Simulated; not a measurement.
# Ag8S4, PBE: a self-consistent calculation at fixed positions

Program: an electronic-structure code (development build), plane waves with its own PAW datasets. The cell is strained, with displaced atoms. It was generated, and needn't be a real material.

## Input

Lengths are in Å, energies in eV and positions fractional. Keys for the starting density, mixing and convergence are left out.

```yaml
crystal:
  lattice:
    - [4.309612, -0.044037, -0.020846]
    - [-0.072129, 7.107873, 0.02816]
    - [-1.363158, 0.045052, 7.924606]
  atoms:
    - { symbol: Ag, position: [0.718378, 0.005533, 0.298341] }
    - { symbol: Ag, position: [0.739298, 0.492914, 0.190818] }
    - { symbol: Ag, position: [0.228523, 0.968247, 0.692748] }
    - { symbol: Ag, position: [0.275661, 0.484604, 0.810099] }
    - { symbol: Ag, position: [0.339048, 0.324474, 0.462975] }
    - { symbol: Ag, position: [0.216829, 0.831349, 0.039495] }
    - { symbol: Ag, position: [0.706787, 0.694124, 0.556205] }
    - { symbol: Ag, position: [0.785818, 0.176411, 0.93848] }
    - { symbol: S, position: [0.364523, 0.2517, 0.125008] }
    - { symbol: S, position: [0.112387, 0.739271, 0.381387] }
    - { symbol: S, position: [0.64561, 0.77173, 0.866699] }
    - { symbol: S, position: [0.869521, 0.268866, 0.622739] }
kpoints:
  mp_grid: { grid: [4, 3, 3], shift: [0.5, 0.5, 0.0] }
magnetization:
  spin_polarized: false
scf:
  occupations: { method: fermi_dirac }
  lower_state_search: "off"
hamiltonian:
  pseudopotentials: { kind: paw }
  xc: pbe
basis:
  ecutwfc: 420
```

## Result

- Free energy: -64332.5495 eV per cell, -5361.0458 eV per atom (its zero depends on the PAW datasets)
- Energy extrapolated to zero smearing: -64332.5477 eV per cell
- Valence electrons: 176
- k-points at the start of the run: 18
- Spin: not polarised

Electrons near each atom are the smooth valence density's integral over a sphere (radii in Å: Ag 1.40, S 1.32). The spheres may overlap, only waves up to 11 Å⁻¹ are summed, and the values aren't ionic charges.

| Atom | Electrons |
|---|---|
| Ag 1 | 17.93 |
| Ag 2 | 18.00 |
| Ag 3 | 17.95 |
| Ag 4 | 17.94 |
| Ag 5 | 17.99 |
| Ag 6 | 17.95 |
| Ag 7 | 18.02 |
| Ag 8 | 17.94 |
| S 9 | 5.32 |
| S 10 | 5.25 |
| S 11 | 5.30 |
| S 12 | 5.28 |

Long-wave Fourier components of the smooth valence density, as its integral over the cell times exp(-iG·r), in electrons:

| h k l | d, Å | Re | Im |
|---|---|---|---|
| 0 0 1 | 7.918 | 0.74 | 4.32 |
| 0 1 0 | 7.107 | 1.88 | 0.77 |
| 0 1 1 | 5.309 | 2.76 | -1.71 |
| 0 1 -1 | 5.268 | 8.31 | -2.44 |
| 1 0 0 | 4.243 | -9.37 | 2.21 |
| 1 0 -1 | 4.045 | -21.4 | -5.50 |
| 0 0 2 | 3.959 | 3.13 | -0.89 |
| 1 -1 0 | 3.674 | 6.23 | -3.84 |
| 1 1 0 | 3.614 | 12.0 | 4.35 |
| 0 2 0 | 3.553 | 6.83 | 12.8 |
| 1 -1 -1 | 3.549 | -25.9 | -2.31 |
| 1 0 1 | 3.495 | 38.1 | 2.83 |
| 1 1 -1 | 3.483 | 27.2 | -9.21 |
| 0 1 2 | 3.470 | 17.8 | 1.07 |

This state isn't known to be the ground state.
